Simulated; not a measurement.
# ZrK2B2O6, PBE: a self-consistent calculation at fixed positions

Program: an electronic-structure code (development build), plane waves with its own PAW datasets. The cell is strained, with displaced atoms. It was generated, and needn't be a real material.

## Input

Lengths are in Å, energies in eV and positions fractional. Keys for the starting density, mixing and convergence are left out.

```yaml
crystal:
  lattice:
    - [2.61891, 4.527093, -0.082178]
    - [-2.865087, 4.669223, -0.141843]
    - [0.148007, -3.208398, 5.888163]
  atoms:
    - { symbol: Zr, position: [0.992065, 0.987418, 0.006522] }
    - { symbol: K, position: [0.208669, 0.236029, 0.637659] }
    - { symbol: K, position: [0.804384, 0.760679, 0.37329] }
    - { symbol: B, position: [0.433357, 0.410744, 0.21711] }
    - { symbol: B, position: [0.637223, 0.618263, 0.817001] }
    - { symbol: O, position: [0.275655, 0.242264, 0.216822] }
    - { symbol: O, position: [0.70067, 0.231886, 0.180678] }
    - { symbol: O, position: [0.208321, 0.728882, 0.188984] }
    - { symbol: O, position: [0.256951, 0.723166, 0.745733] }
    - { symbol: O, position: [0.723215, 0.763737, 0.777858] }
    - { symbol: O, position: [0.744782, 0.320431, 0.809211] }
kpoints:
  mp_grid: { grid: [4, 4, 3], shift: [0.5, 0.5, 0.0] }
magnetization:
  spin_polarized: false
scf:
  occupations: { method: fermi_dirac }
  lower_state_search: "off"
hamiltonian:
  pseudopotentials: { kind: paw }
  xc: pbe
basis:
  ecutwfc: 420
```

## Result

- Free energy: -10985.9638 eV per cell, -998.7240 eV per atom (its zero depends on the PAW datasets)
- Energy extrapolated to zero smearing: -10985.9638 eV per cell
- Valence electrons: 72
- k-points at the start of the run: 24
- Spin: not polarised

Electrons near each atom are the smooth valence density's integral over a sphere (radii in Å: Zr 1.40, K 1.40, B 1.15, O 0.95). The spheres may overlap, only waves up to 11 Å⁻¹ are summed, and the values aren't ionic charges.

| Atom | Electrons |
|---|---|
| Zr 1 | 10.68 |
| K 2 | 7.88 |
| K 3 | 7.88 |
| B 4 | 4.35 |
| B 5 | 4.93 |
| O 6 | 5.76 |
| O 7 | 6.00 |
| O 8 | 5.78 |
| O 9 | 5.67 |
| O 10 | 6.06 |
| O 11 | 5.79 |

Long-wave Fourier components of the smooth valence density, as the integral over the cell of the density times exp(-iG·r), in electrons:

| h k l | d, Å | Re | Im |
|---|---|---|---|
| 0 0 1 | 5.807 | 9.38 | 0.57 |
| 0 1 0 | 4.590 | 3.75 | 1.33 |
| 1 1 -1 | 4.492 | 7.10 | 1.83 |
| 1 0 0 | 4.440 | 6.86 | 0.61 |
| 0 1 -1 | 4.293 | 9.29 | 0.96 |
| 1 0 -1 | 4.079 | 6.67 | 3.04 |
| 1 1 0 | 3.982 | 5.92 | 3.89 |
| 1 1 -2 | 3.238 | -0.39 | 3.29 |
| 0 1 1 | 3.163 | 0.98 | -4.05 |
| 1 0 1 | 3.152 | 0.27 | 2.01 |
| 0 0 2 | 2.904 | -19.1 | -4.03 |
| 0 1 -2 | 2.882 | 19.6 | 1.23 |
| 1 0 -2 | 2.787 | 23.8 | 2.05 |
| 1 -1 0 | 2.739 | 7.92 | -3.20 |

This state isn't known to be the ground state.
